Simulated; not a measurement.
# Rb2NbF6, r2SCAN: a self-consistent calculation at fixed positions

Program: an electronic-structure code (development build), plane waves with its own PAW datasets. The cell is a known structure type with other elements put in, at an estimated volume. It was generated, and needn't be a real material.

## Input

Lengths are in Å, energies in eV and positions fractional. Keys for the starting density, mixing and convergence are left out.

```yaml
crystal:
  lattice:
    - [0.0, 4.24278151, 4.24278151]
    - [4.24278151, 0.0, 4.24278151]
    - [4.24278151, 4.24278151, 0.0]
  atoms:
    - { symbol: Rb, position: [0.25, 0.25, 0.25] }
    - { symbol: Rb, position: [0.75, 0.75, 0.75] }
    - { symbol: Nb, position: [0.0, 0.0, 0.0] }
    - { symbol: F, position: [0.795, 0.205, 0.205] }
    - { symbol: F, position: [0.205, 0.795, 0.205] }
    - { symbol: F, position: [0.205, 0.795, 0.795] }
    - { symbol: F, position: [0.795, 0.205, 0.795] }
    - { symbol: F, position: [0.205, 0.205, 0.795] }
    - { symbol: F, position: [0.795, 0.795, 0.205] }
kpoints:
  mp_grid: { grid: [4, 4, 4], shift: [0.0, 0.0, 0.0] }
magnetization:
  spin_polarized: false
scf:
  occupations: { method: fermi_dirac }
  lower_state_search: "off"
hamiltonian:
  pseudopotentials: { kind: paw }
  xc: r2scan
basis:
  ecutwfc: 500
```

## Result

- Free energy: -15983.2615 eV per cell, -1775.9179 eV per atom (its zero depends on the PAW datasets)
- Energy extrapolated to zero smearing: -15983.1417 eV per cell
- Valence electrons: 73
- k-points at the start of the run: 8
- Spin: not polarised

Electrons near each atom are the smooth valence density's integral over a sphere (radii in Å: Rb 1.40, Nb 1.40, F 0.96). The spheres may overlap, only waves up to 11 Å⁻¹ are summed, and the values aren't ionic charges.

| Atom | Electrons |
|---|---|
| Rb 1 | 7.46 |
| Rb 2 | 7.46 |
| Nb 3 | 15.29 |
| F 4 | 6.92 |
| F 5 | 6.92 |
| F 6 | 6.92 |
| F 7 | 6.92 |
| F 8 | 6.92 |
| F 9 | 6.92 |

Long-wave Fourier components of the smooth valence density, as its integral over the cell times exp(-iG·r), in electrons:

| h k l | d, Å | Re | Im |
|---|---|---|---|
| 0 0 1 | 4.899 | 20.4 | 0.00 |
| 0 1 0 | 4.899 | 20.4 | 0.00 |
| 1 0 0 | 4.899 | 20.4 | 0.00 |
| 1 1 1 | 4.899 | 20.4 | 0.00 |
| 0 1 1 | 4.243 | 11.8 | 0.00 |
| 1 0 1 | 4.243 | 11.8 | 0.00 |
| 1 1 0 | 4.243 | 11.8 | 0.00 |
| 0 1 -1 | 3.000 | 7.52 | 0.00 |
| 1 0 -1 | 3.000 | 7.52 | 0.00 |
| 1 1 2 | 3.000 | 7.52 | 0.00 |
| 1 -1 0 | 3.000 | 7.52 | 0.00 |
| 1 2 1 | 3.000 | 7.52 | 0.00 |
| 2 1 1 | 3.000 | 7.52 | 0.00 |
| 1 1 -1 | 2.558 | 3.73 | 0.00 |

This state isn't known to be the ground state.
